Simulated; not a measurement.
# Ru2LiO6Ag3, LDA with spin-orbit coupling: a self-consistent calculation at fixed positions

Program: an electronic-structure code (development build), plane waves with its own PAW datasets. The cell is strained, with displaced atoms. It was generated, and needn't be a real material.

## Input

Lengths are in Å, energies in eV and positions fractional. Keys for the starting density, mixing and convergence are left out.

```yaml
crystal:
  lattice:
    - [2.614516, 4.4989, -0.010455]
    - [2.71162, -4.555061, -0.000254]
    - [1.814663, -0.011906, -6.492967]
  atoms:
    - { symbol: Ru, position: [0.366726, 0.683105, 0.976282] }
    - { symbol: Ru, position: [0.674782, 0.333183, 0.007044] }
    - { symbol: Li, position: [0.012234, 0.995056, 0.980765] }
    - { symbol: O, position: [0.392484, 0.375728, 0.85108] }
    - { symbol: O, position: [0.622774, 0.599164, 0.162535] }
    - { symbol: O, position: [0.703781, 0.042277, 0.853933] }
    - { symbol: O, position: [0.953289, 0.277837, 0.147487] }
    - { symbol: O, position: [0.311055, 0.916371, 0.14859] }
    - { symbol: O, position: [0.089476, 0.749524, 0.845771] }
    - { symbol: Ag, position: [0.806588, 0.162208, 0.508741] }
    - { symbol: Ag, position: [0.165166, 0.803132, 0.497788] }
    - { symbol: Ag, position: [0.490961, 0.487807, 0.502377] }
kpoints:
  mp_grid: { grid: [4, 4, 3], shift: [0.5, 0.5, 0.5] }
magnetization:
  noncollinear: true
  spin_orbit: true
scf:
  occupations: { method: fermi_dirac }
hamiltonian:
  pseudopotentials: { kind: paw_fr }
  xc: lda
basis:
  ecutwfc: 420
```

## Result

- Free energy: -37426.6875 eV per cell, -3118.8906 eV per atom (its zero depends on the PAW datasets)
- Energy extrapolated to zero smearing: -37426.5317 eV per cell
- Valence electrons: 128
- k-points at the start of the run: 24
- Spin: spinor wavefunctions, with every site's spin moment under 0.01 μB

Electrons near each atom are the smooth valence density's integral over a sphere (radii in Å: Ru 1.40, Li 1.40, O 0.95, Ag 1.40). The spheres may overlap, only waves up to 11 Å⁻¹ are summed, and the values aren't ionic charges.

| Atom | Electrons |
|---|---|
| Ru 1 | 15.97 |
| Ru 2 | 15.57 |
| Li 3 | 3.85 |
| O 4 | 5.63 |
| O 5 | 5.59 |
| O 6 | 5.72 |
| O 7 | 5.57 |
| O 8 | 5.63 |
| O 9 | 5.61 |
| Ag 10 | 17.92 |
| Ag 11 | 17.92 |
| Ag 12 | 17.94 |

Long-wave Fourier components of the smooth valence density, as the integral over the cell of the density times exp(-iG·r), in electrons:

| h k l | d, Å | Re | Im |
|---|---|---|---|
| 0 0 1 | 6.489 | -1.39 | 2.51 |
| 1 -1 0 | 4.526 | -15.2 | 0.89 |
| 0 1 0 | 4.501 | -10.5 | 1.58 |
| 1 0 0 | 4.421 | -15.5 | 1.19 |
| 0 1 1 | 4.193 | -6.35 | 1.86 |
| 1 0 1 | 4.133 | -7.50 | 0.08 |
| 1 -1 1 | 3.716 | -7.48 | 0.91 |
| 1 -1 -1 | 3.708 | -4.24 | 0.58 |
| 0 1 -1 | 3.346 | -3.94 | -1.30 |
| 1 0 -1 | 3.310 | -10.3 | 1.37 |
| 0 0 2 | 3.245 | 52.3 | 1.24 |
| 0 1 2 | 2.989 | -12.5 | 0.32 |
| 1 0 2 | 2.970 | -4.30 | 0.10 |
| 1 1 1 | 2.641 | -31.7 | -6.83 |

A later search on this cell and these settings reached a lower state, so the state above isn't the ground state.
